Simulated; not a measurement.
# Li2Br3Ba2CuO2, r2SCAN: a self-consistent calculation at fixed positions

Program: an electronic-structure code (development build), plane waves with its own PAW datasets. The cell is a stack of two films. It was generated, and needn't be a real material.

## Input

Lengths are in Å, energies in eV and positions fractional. Keys for the starting density, mixing and convergence are left out.

```yaml
crystal:
  lattice:
    - [4.111613, 0.06061, -0.006074]
    - [-2.108294, -3.561735, -0.002658]
    - [-0.025388, 0.027486, 17.260971]
  atoms:
    - { symbol: Li, position: [0.109004, 0.901896, 0.044833] }
    - { symbol: Li, position: [0.837191, 0.272684, 0.211109] }
    - { symbol: Br, position: [0.510823, 0.671318, 0.12391] }
    - { symbol: Br, position: [0.149105, 0.923666, 0.300224] }
    - { symbol: Ba, position: [0.832317, 0.927407, 0.774634] }
    - { symbol: Ba, position: [0.09541, 0.587996, 0.458632] }
    - { symbol: Cu, position: [0.112097, 0.512542, 0.911545] }
    - { symbol: Br, position: [0.447049, 0.241211, 0.612023] }
    - { symbol: O, position: [0.073315, 0.558086, 0.80271] }
    - { symbol: O, position: [0.723976, 0.845819, 0.413307] }
kpoints:
  mp_grid: { grid: [5, 5, 1], shift: [0.0, 0.5, 0.0] }
magnetization:
  spin_polarized: false
scf:
  occupations: { method: fermi_dirac }
  lower_state_search: "off"
hamiltonian:
  pseudopotentials: { kind: paw }
  xc: r2scan
basis:
  ecutwfc: 500
```

## Result

- Free energy: -28495.3130 eV per cell, -2849.5313 eV per atom (its zero depends on the PAW datasets)
- Energy extrapolated to zero smearing: -28495.2239 eV per cell
- Valence electrons: 78
- k-points at the start of the run: 13
- Spin: not polarised

Electrons near each atom are the smooth valence density's integral over a sphere (radii in Å: Li 1.40, Br 1.40, Ba 1.40, Cu 1.40, O 0.95). The spheres may overlap, only waves up to 11 Å⁻¹ are summed, and the values aren't ionic charges.

| Atom | Electrons |
|---|---|
| Li 1 | 2.45 |
| Li 2 | 2.46 |
| Br 3 | 6.14 |
| Br 4 | 6.07 |
| Ba 5 | 7.53 |
| Ba 6 | 7.46 |
| Cu 7 | 18.37 |
| Br 8 | 6.10 |
| O 9 | 5.74 |
| O 10 | 5.56 |

Long-wave Fourier components of the smooth valence density, as its integral over the cell times exp(-iG·r), in electrons:

| h k l | d, Å | Re | Im |
|---|---|---|---|
| 0 0 1 | 17.261 | 5.97 | 9.00 |
| 0 0 2 | 8.630 | 1.32 | 20.5 |
| 0 0 3 | 5.754 | -10.7 | 1.42 |
| 0 0 4 | 4.315 | -9.80 | 7.65 |
| 1 -1 0 | 3.599 | -12.5 | 10.6 |
| 0 1 0 | 3.530 | -14.1 | 12.0 |
| 1 -1 -1 | 3.524 | -5.35 | 17.7 |
| 1 -1 1 | 3.522 | -14.6 | 1.49 |
| 1 0 0 | 3.507 | 18.8 | -9.42 |
| 0 1 -1 | 3.461 | -16.8 | 12.4 |
| 0 1 1 | 3.456 | -10.5 | -9.58 |
| 0 0 5 | 3.452 | -3.79 | 0.49 |
| 1 0 -1 | 3.440 | 5.10 | -18.1 |
| 1 0 1 | 3.434 | 14.9 | -0.24 |

This state isn't known to be the ground state.
